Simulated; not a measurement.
# BaTiF3, r2SCAN0: a self-consistent calculation at fixed positions

Program: an electronic-structure code (development build), plane waves with its own PAW datasets. The cell is a known structure type with other elements put in, at an estimated volume. It was generated, and needn't be a real material.

## Input

Lengths are in Å, energies in eV and positions fractional. Keys for the starting density, mixing and convergence are left out.

```yaml
crystal:
  lattice:
    - [4.09209481, 0.0, 0.0]
    - [0.0, 4.09209481, 0.0]
    - [0.0, 0.0, 4.1440853]
  atoms:
    - { symbol: Ba, position: [0.0, 0.0, 0.0], spin: 0.0 }
    - { symbol: Ti, position: [0.5, 0.5, 0.476], spin: 1.0 }
    - { symbol: F, position: [0.5, 0.5, 0.043], spin: 0.0 }
    - { symbol: F, position: [0.0, 0.5, 0.533], spin: 0.0 }
    - { symbol: F, position: [0.5, 0.0, 0.533], spin: 0.0 }
kpoints:
  mp_grid: { grid: [5, 5, 4], shift: [0, 0, 0] }
magnetization:
  spin_polarized: true
scf:
  occupations: { method: gaussian, width: 0.1081 }
hamiltonian:
  pseudopotentials: { kind: paw }
  xc: r2scan0
basis:
  ecutwfc: 500
```

## Result

- Free energy: -10900.9517 eV per cell, -2180.1903 eV per atom (its zero depends on the PAW datasets)
- Energy extrapolated to zero smearing: -10900.9517 eV per cell
- Valence electrons: 43
- k-points at the start of the run: 18
- Spin: collinear
- Total spin moment of the cell: about 2.8 μB

Electrons near each atom are the smooth valence density's integral over a sphere (radii in Å: Ba 1.40, Ti 1.40, F 0.96). The spheres may overlap, only waves up to 11 Å⁻¹ are summed, and the values aren't ionic charges. The spin moments are the program's own, from other spheres that don't overlap.

| Atom | Electrons | Spin moment, μB |
|---|---|---|
| Ba 1 | 7.41 | 0.09 |
| Ti 2 | 11.91 | 1.32 |
| F 3 | 6.87 | 0.04 |
| F 4 | 6.82 | 0.05 |
| F 5 | 6.82 | 0.06 |

Long-wave Fourier components of the smooth valence density, as its integral over the cell times exp(-iG·r), in electrons:

| h k l | d, Å | Re | Im |
|---|---|---|---|
| 0 0 1 | 4.144 | -9.81 | -0.47 |
| 0 1 0 | 4.092 | -9.89 | 0.00 |
| 1 0 0 | 4.092 | -9.93 | 0.00 |
| 0 1 1 | 2.912 | 5.24 | 2.56 |
| 0 1 -1 | 2.912 | 5.24 | -2.56 |
| 1 0 1 | 2.912 | 5.29 | 2.57 |
| 1 0 -1 | 2.912 | 5.29 | -2.57 |
| 1 1 0 | 2.893 | 5.06 | 0.00 |
| 1 -1 0 | 2.893 | 5.06 | 0.00 |
| 1 1 1 | 2.373 | 9.69 | -4.16 |
| 1 1 -1 | 2.373 | 9.69 | 4.16 |
| 1 -1 1 | 2.373 | 9.69 | -4.16 |
| 1 -1 -1 | 2.373 | 9.69 | 4.16 |
| 0 0 2 | 2.072 | 17.4 | -3.98 |

This state isn't known to be the ground state. A hybrid can settle in a wrong state on a partly filled d or f shell, so these values are doubtful.
